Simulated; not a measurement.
# CuZn7Se8, PBE +U: a self-consistent calculation at fixed positions

Program: an electronic-structure code (development build), plane waves with its own PAW datasets. The cell is a crystal's, with a point defect. It was generated, and needn't be a real material.

## Input

Lengths are in Å, energies in eV and positions fractional. Keys for the starting density, mixing and convergence are left out.

```yaml
crystal:
  lattice:
    - [0.0, 5.67270497, 5.67270497]
    - [5.67270497, 0.0, 5.67270497]
    - [5.67270497, 5.67270497, 0.0]
  atoms:
    - { symbol: Cu, position: [0.0, 0.0, 0.0], spin: 2.0 }
    - { symbol: Zn, position: [0.0, 0.0, 0.5] }
    - { symbol: Zn, position: [0.0, 0.5, 0.0] }
    - { symbol: Zn, position: [0.0, 0.5, 0.5] }
    - { symbol: Zn, position: [0.5, 0.0, 0.0] }
    - { symbol: Zn, position: [0.5, 0.0, 0.5] }
    - { symbol: Zn, position: [0.5, 0.5, 0.0] }
    - { symbol: Zn, position: [0.5, 0.5, 0.5] }
    - { symbol: Se, position: [0.125, 0.125, 0.125] }
    - { symbol: Se, position: [0.125, 0.125, 0.625] }
    - { symbol: Se, position: [0.125, 0.625, 0.125] }
    - { symbol: Se, position: [0.125, 0.625, 0.625] }
    - { symbol: Se, position: [0.625, 0.125, 0.125] }
    - { symbol: Se, position: [0.625, 0.125, 0.625] }
    - { symbol: Se, position: [0.625, 0.625, 0.125] }
    - { symbol: Se, position: [0.625, 0.625, 0.625] }
kpoints:
  mp_grid: { grid: [3, 3, 3], shift: [0.0, 0.0, 0.0] }
magnetization:
  spin_polarized: true
scf:
  occupations: { method: gaussian, width: 0.0314 }
hamiltonian:
  pseudopotentials: { kind: paw }
  xc: pbe
  hubbard:
    projectors: all-electron-ortho-atomic
    sites: [{ species: Cu, l: d, u_eff: 6.7 }]
basis:
  ecutwfc: 420
total_charge: 1
```

## Result

- Free energy: -73626.8038 eV per cell, -4601.6752 eV per atom (its zero depends on the PAW datasets)
- Energy extrapolated to zero smearing: -73626.8002 eV per cell
- Valence electrons: 230
- k-points at the start of the run: 4
- Spin: collinear, with every site's spin moment under 0.01 μB

Electrons near each atom are the smooth valence density's integral over a sphere (radii in Å: Cu 1.40, Zn 1.40, Se 1.40). The spheres may overlap, only waves up to 11 Å⁻¹ are summed, and the values aren't ionic charges.

| Atom | Electrons |
|---|---|
| Cu 1 | 18.43 |
| Zn 2 | 11.22 |
| Zn 3 | 11.22 |
| Zn 4 | 11.22 |
| Zn 5 | 11.22 |
| Zn 6 | 11.22 |
| Zn 7 | 11.22 |
| Zn 8 | 11.23 |
| Se 9 | 14.99 |
| Se 10 | 14.99 |
| Se 11 | 14.99 |
| Se 12 | 15.05 |
| Se 13 | 14.99 |
| Se 14 | 15.05 |
| Se 15 | 15.05 |
| Se 16 | 15.05 |

Eigenvalues of the Hubbard occupation matrices (spin up; spin down):

- Cu 1 3d: 0.98 0.98 0.98 0.99 0.99; 0.98 0.98 0.98 0.99 0.99

Long-wave Fourier components of the smooth valence density, as its integral over the cell times exp(-iG·r), in electrons:

| h k l | d, Å | Re | Im |
|---|---|---|---|
| 0 0 1 | 6.550 | 6.91 | 0.00 |
| 0 1 0 | 6.550 | 6.91 | 0.00 |
| 1 0 0 | 6.550 | 6.91 | 0.00 |
| 1 1 1 | 6.550 | 6.91 | 0.00 |
| 0 1 1 | 5.673 | 6.87 | 0.00 |
| 1 0 1 | 5.673 | 6.87 | 0.00 |
| 1 1 0 | 5.673 | 6.87 | 0.00 |
| 0 1 -1 | 4.011 | 6.65 | 0.00 |
| 1 0 -1 | 4.011 | 6.65 | 0.00 |
| 1 1 2 | 4.011 | 6.65 | 0.00 |
| 1 -1 0 | 4.011 | 6.65 | 0.00 |
| 1 2 1 | 4.011 | 6.65 | 0.00 |
| 2 1 1 | 4.011 | 6.65 | 0.00 |
| 1 1 -1 | 3.421 | 6.44 | -0.05 |

This state isn't known to be the ground state.
